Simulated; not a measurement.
# Cd2P2Se6, r2SCAN: a self-consistent calculation at fixed positions

Program: an electronic-structure code (development build), plane waves with its own PAW datasets. The cell is a known structure type with other elements put in, at an estimated volume. It was generated, and needn't be a real material.

## Input

Lengths are in Å, energies in eV and positions fractional. Keys for the starting density, mixing and convergence are left out.

```yaml
crystal:
  lattice:
    - [3.28558, 5.690789, 0.0]
    - [-3.28558, 5.690789, 0.0]
    - [-3.28558, 1.896926, 6.859038]
  atoms:
    - { symbol: Cd, position: [0.3291, 0.3418, 0.9873] }
    - { symbol: Cd, position: [0.67128, 0.65744, 0.01394] }
    - { symbol: P, position: [0.0567, 0.8866, 0.17] }
    - { symbol: P, position: [0.9424, 0.1152, 0.8271] }
    - { symbol: Se, position: [0.7651, 0.1362, 0.2603] }
    - { symbol: Se, position: [0.0987, 0.5048, 0.2603] }
    - { symbol: Se, position: [0.3965, 0.8384, 0.2603] }
    - { symbol: Se, position: [0.2303, 0.8648, 0.7413] }
    - { symbol: Se, position: [0.9049, 0.489, 0.7413] }
    - { symbol: Se, position: [0.6061, 0.1636, 0.7413] }
kpoints:
  mp_grid: { grid: [4, 4, 3], shift: [0.0, 0.5, 0.0] }
magnetization:
  spin_polarized: false
scf:
  occupations: { method: fermi_dirac }
  lower_state_search: "off"
hamiltonian:
  pseudopotentials: { kind: paw }
  xc: r2scan
basis:
  ecutwfc: 500
```

## Result

- Free energy: -50927.5212 eV per cell, -5092.7521 eV per atom (its zero depends on the PAW datasets)
- Energy extrapolated to zero smearing: -50927.5212 eV per cell
- Valence electrons: 146
- k-points at the start of the run: 24
- Spin: not polarised

Electrons near each atom are the smooth valence density's integral over a sphere (radii in Å: Cd 1.40, P 1.39, Se 1.40). The spheres may overlap, only waves up to 11 Å⁻¹ are summed, and the values aren't ionic charges.

| Atom | Electrons |
|---|---|
| Cd 1 | 18.55 |
| Cd 2 | 18.54 |
| P 3 | 5.10 |
| P 4 | 5.24 |
| Se 5 | 15.11 |
| Se 6 | 15.11 |
| Se 7 | 15.11 |
| Se 8 | 15.14 |
| Se 9 | 15.14 |
| Se 10 | 15.14 |

Long-wave Fourier components of the smooth valence density, as the integral over the cell of the density times exp(-iG·r), in electrons:

| h k l | d, Å | Re | Im |
|---|---|---|---|
| 0 0 1 | 6.859 | 34.8 | -0.08 |
| 0 1 1 | 5.485 | -6.02 | 0.01 |
| 1 0 0 | 5.485 | -6.03 | 0.00 |
| 1 1 0 | 5.485 | -6.03 | 0.00 |
| 0 1 0 | 4.980 | -8.61 | -0.76 |
| 1 0 -1 | 4.980 | -8.62 | -0.77 |
| 1 1 1 | 4.980 | -8.62 | 0.76 |
| 1 1 -1 | 3.816 | -16.5 | -0.74 |
| 0 1 2 | 3.816 | -16.5 | 0.74 |
| 1 0 1 | 3.816 | -16.5 | 0.74 |
| 0 0 2 | 3.429 | -43.5 | 0.43 |
| 0 1 -1 | 3.335 | -22.2 | -0.05 |
| 1 0 -2 | 3.335 | -22.2 | -0.06 |
| 1 1 2 | 3.335 | -22.2 | 0.06 |

This state isn't known to be the ground state.
